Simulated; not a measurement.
# Cs4P6, a composed functional: a self-consistent calculation at fixed positions

Program: an electronic-structure code (development build), plane waves with its own PAW datasets. The cell matches entry 1539583 of the Crystallography Open Database, at 1.034 times its volume per atom.

## Input

Lengths are in Å, energies in eV and positions fractional. Keys for the starting density, mixing and convergence are left out.

```yaml
crystal:
  lattice:
    - [-5.041905, 0.0, 4.771912]
    - [5.041905, 0.0, 4.771912]
    - [0.0, 7.583588, 4.771912]
  atoms:
    - { symbol: Cs, position: [0.75, 0.25, 0.5] }
    - { symbol: Cs, position: [0.25, 0.75, 0.5] }
    - { symbol: P, position: [0.1246, 0.1246, 0.1424] }
    - { symbol: P, position: [0.267, 0.267, 0.8576] }
    - { symbol: P, position: [0.8754, 0.8754, 0.8576] }
    - { symbol: P, position: [0.733, 0.733, 0.1424] }
    - { symbol: P, position: [0.8565, 0.8565, 0.287] }
    - { symbol: P, position: [0.1435, 0.1435, 0.713] }
    - { symbol: Cs, position: [0.71227, 0.28773, 0.0] }
    - { symbol: Cs, position: [0.28773, 0.71227, 0.0] }
kpoints:
  mp_grid: { grid: [3, 3, 3], shift: [0.5, 0.5, 0.5] }
magnetization:
  spin_polarized: false
scf:
  occupations: { method: fermi_dirac }
  lower_state_search: "off"
hamiltonian:
  pseudopotentials: { kind: paw }
  xc: { exchange: r2scan, correlation: pbe }
basis:
  ecutwfc: 500
```

## Result

- Free energy: -27303.2647 eV per cell, -2730.3265 eV per atom (its zero depends on the PAW datasets)
- Energy extrapolated to zero smearing: -27303.2644 eV per cell
- Valence electrons: 66
- k-points at the start of the run: 8
- Spin: not polarised

Electrons near each atom are the smooth valence density's integral over a sphere (radii in Å: Cs 1.40, P 1.39). The spheres may overlap, only waves up to 11 Å⁻¹ are summed, and the values aren't ionic charges.

| Atom | Electrons |
|---|---|
| Cs 1 | 6.70 |
| Cs 2 | 6.70 |
| P 3 | 4.72 |
| P 4 | 4.72 |
| P 5 | 4.72 |
| P 6 | 4.72 |
| P 7 | 4.70 |
| P 8 | 4.70 |
| Cs 9 | 6.71 |
| Cs 10 | 6.71 |

Long-wave Fourier components of the smooth valence density, as its integral over the cell times exp(-iG·r), in electrons:

| h k l | d, Å | Re | Im |
|---|---|---|---|
| 0 0 1 | 7.584 | 8.94 | 0.00 |
| 0 1 0 | 6.304 | 6.74 | 0.00 |
| 0 1 1 | 6.304 | 6.74 | 0.00 |
| 1 0 0 | 6.304 | 6.74 | 0.00 |
| 1 0 1 | 6.304 | 6.74 | 0.00 |
| 1 -1 0 | 5.042 | -0.79 | 0.00 |
| 1 1 1 | 4.772 | -4.05 | 0.00 |
| 1 -1 1 | 4.199 | 6.98 | 0.00 |
| 1 -1 -1 | 4.199 | 6.98 | 0.00 |
| 0 1 2 | 4.085 | -6.80 | 0.00 |
| 0 1 -1 | 4.085 | -6.80 | 0.00 |
| 1 0 2 | 4.085 | -6.80 | 0.00 |
| 1 0 -1 | 4.085 | -6.80 | 0.00 |
| 1 1 0 | 4.039 | 11.6 | 0.00 |

This state isn't known to be the ground state.
